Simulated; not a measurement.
# La4Sn2Co10, a composed functional: a self-consistent calculation at fixed positions

Program: an electronic-structure code (development build), plane waves with its own PAW datasets. The cell is a known structure type with other elements put in, then strained and with its atoms displaced. It was generated, and needn't be a real material.

## Input

Lengths are in Å, energies in eV and positions fractional. Keys for the starting density, mixing and convergence are left out.

```yaml
crystal:
  lattice:
    - [4.373631, 0.000957, -0.000146]
    - [2.185054, -8.050177, -1.0e-06]
    - [0.000292, 7.8e-05, -8.783689]
  atoms:
    - { symbol: La, position: [0.781475, 0.406633, 0.744081] }
    - { symbol: La, position: [0.192031, 0.597195, 0.25159] }
    - { symbol: La, position: [0.99138, 0.002647, 0.001021] }
    - { symbol: La, position: [0.004663, 0.000812, 0.500297] }
    - { symbol: Sn, position: [0.453985, 0.11083, 0.751497] }
    - { symbol: Sn, position: [0.565294, 0.886361, 0.25361] }
    - { symbol: Co, position: [0.171571, 0.637144, 0.880681] }
    - { symbol: Co, position: [0.818588, 0.360354, 0.385497] }
    - { symbol: Co, position: [0.802349, 0.378206, 0.111278] }
    - { symbol: Co, position: [0.20077, 0.624002, 0.61799] }
    - { symbol: Co, position: [0.339464, 0.307582, 0.983095] }
    - { symbol: Co, position: [0.665504, 0.693512, 0.485387] }
    - { symbol: Co, position: [0.660994, 0.687794, 0.010664] }
    - { symbol: Co, position: [0.348268, 0.298777, 0.51435] }
    - { symbol: Co, position: [0.597598, 0.799005, 0.752948] }
    - { symbol: Co, position: [0.418644, 0.202944, 0.251828] }
kpoints:
  mp_grid: { grid: [4, 3, 2], shift: [0.0, 0.0, 0.0] }
magnetization:
  spin_polarized: false
scf:
  occupations: { method: fermi_dirac, width: 0.1492 }
  lower_state_search: "off"
hamiltonian:
  pseudopotentials: { kind: paw }
  xc: { exchange: r2scan, correlation: pbesol }
basis:
  ecutwfc: 500
```

## Result

- Free energy: -88546.5319 eV per cell, -5534.1582 eV per atom (its zero depends on the PAW datasets)
- Energy extrapolated to zero smearing: -88545.4228 eV per cell
- Valence electrons: 242
- k-points at the start of the run: 14
- Spin: not polarised

Electrons near each atom are the smooth valence density's integral over a sphere (radii in Å: La 1.40, Sn 1.40, Co 1.39). The spheres may overlap, only waves up to 11 Å⁻¹ are summed, and the values aren't ionic charges.

| Atom | Electrons |
|---|---|
| La 1 | 8.32 |
| La 2 | 8.30 |
| La 3 | 8.21 |
| La 4 | 8.23 |
| Sn 5 | 12.62 |
| Sn 6 | 12.59 |
| Co 7 | 16.54 |
| Co 8 | 16.51 |
| Co 9 | 16.52 |
| Co 10 | 16.53 |
| Co 11 | 16.56 |
| Co 12 | 16.58 |
| Co 13 | 16.60 |
| Co 14 | 16.62 |
| Co 15 | 16.49 |
| Co 16 | 16.48 |

Long-wave Fourier components of the smooth valence density, as its integral over the cell times exp(-iG·r), in electrons:

| h k l | d, Å | Re | Im |
|---|---|---|---|
| 0 0 1 | 8.784 | -0.39 | 1.45 |
| 0 1 0 | 8.051 | -34.3 | -0.34 |
| 0 1 -1 | 5.935 | 28.9 | 2.25 |
| 0 1 1 | 5.935 | -31.8 | 1.14 |
| 0 0 2 | 4.392 | 13.9 | 2.40 |
| 1 0 0 | 4.221 | -37.2 | 3.93 |
| 1 1 0 | 4.220 | -36.0 | 2.94 |
| 0 2 0 | 4.025 | -51.4 | -1.80 |
| 0 1 -2 | 3.856 | -25.6 | -4.36 |
| 0 1 2 | 3.855 | -26.9 | 0.38 |
| 1 0 1 | 3.805 | 20.6 | 0.88 |
| 1 0 -1 | 3.804 | -18.5 | 1.55 |
| 1 1 1 | 3.804 | -16.1 | -0.36 |
| 1 1 -1 | 3.804 | 15.4 | 0.25 |

This state isn't known to be the ground state.
